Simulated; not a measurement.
# KPF6, a composed functional: a self-consistent calculation at fixed positions

Program: an electronic-structure code (development build), plane waves with its own PAW datasets. The cell is a known structure type with other elements put in, at an estimated volume. It was generated, and needn't be a real material.

## Input

Lengths are in Å, energies in eV and positions fractional. Keys for the starting density, mixing and convergence are left out.

```yaml
crystal:
  lattice:
    - [3.612196, 2.085498, 2.383883]
    - [-3.612196, 2.085498, 2.383883]
    - [0.0, -4.171005, 2.383883]
  atoms:
    - { symbol: K, position: [0.5, 0.50001, 0.5] }
    - { symbol: P, position: [0.0, 0.0, 0.0] }
    - { symbol: F, position: [0.2673, 0.2254, 0.9216] }
    - { symbol: F, position: [0.9216, 0.2673, 0.2254] }
    - { symbol: F, position: [0.2254, 0.9216, 0.2673] }
    - { symbol: F, position: [0.7327, 0.7746, 0.0784] }
    - { symbol: F, position: [0.0784, 0.7327, 0.7746] }
    - { symbol: F, position: [0.7746, 0.0784, 0.7327] }
kpoints:
  mp_grid: { grid: [2, 2, 2], shift: [0, 0, 0] }
magnetization:
  spin_polarized: false
scf:
  occupations: { method: fermi_dirac }
hamiltonian:
  pseudopotentials: { kind: paw }
  xc:
    exchange: hjs_pbesol
    correlation: pbesol
    exx: { coeff: 0.282, omega: 0.297 }
basis:
  ecutwfc: 420
```

## Result

The hybrid ran on the mesh above. Its free energy and density were then corrected to a 4×4×4 mesh, by adding the change that a PBEsol run showed between the two meshes.

- Free energy: -7093.1006 eV per cell, -886.6376 eV per atom (its zero depends on the PAW datasets)
- Valence electrons: 56
- k-points at the start of the run: 4
- Spin: not polarised

Electrons near each atom are the smooth valence density's integral over a sphere (radii in Å: K 1.40, P 1.39, F 0.96). The spheres may overlap, only waves up to 11 Å⁻¹ are summed, and the values aren't ionic charges.

| Atom | Electrons |
|---|---|
| K 1 | 7.80 |
| P 2 | 8.91 |
| F 3 | 6.80 |
| F 4 | 6.80 |
| F 5 | 6.80 |
| F 6 | 6.80 |
| F 7 | 6.80 |
| F 8 | 6.80 |

Long-wave Fourier components of the smooth valence density, as its integral over the cell times exp(-iG·r), in electrons:

| h k l | d, Å | Re | Im |
|---|---|---|---|
| 1 0 0 | 4.709 | 7.85 | 0.00 |
| 0 0 1 | 4.709 | 7.85 | 0.00 |
| 0 1 0 | 4.709 | 7.85 | 0.00 |
| 0 1 -1 | 3.612 | 8.58 | 0.00 |
| 1 0 -1 | 3.612 | 8.58 | 0.00 |
| 1 -1 0 | 3.612 | 8.58 | 0.00 |
| 0 1 1 | 3.104 | 6.40 | 0.00 |
| 1 0 1 | 3.104 | 6.40 | 0.00 |
| 1 1 0 | 3.104 | 6.40 | 0.00 |
| 1 1 -1 | 2.866 | 4.82 | 0.00 |
| 1 -1 1 | 2.866 | 4.82 | 0.00 |
| 1 -1 -1 | 2.866 | 4.82 | 0.00 |
| 1 1 1 | 2.384 | -27.4 | 0.00 |
| 2 0 0 | 2.354 | -8.33 | 0.00 |

This state isn't known to be the ground state.
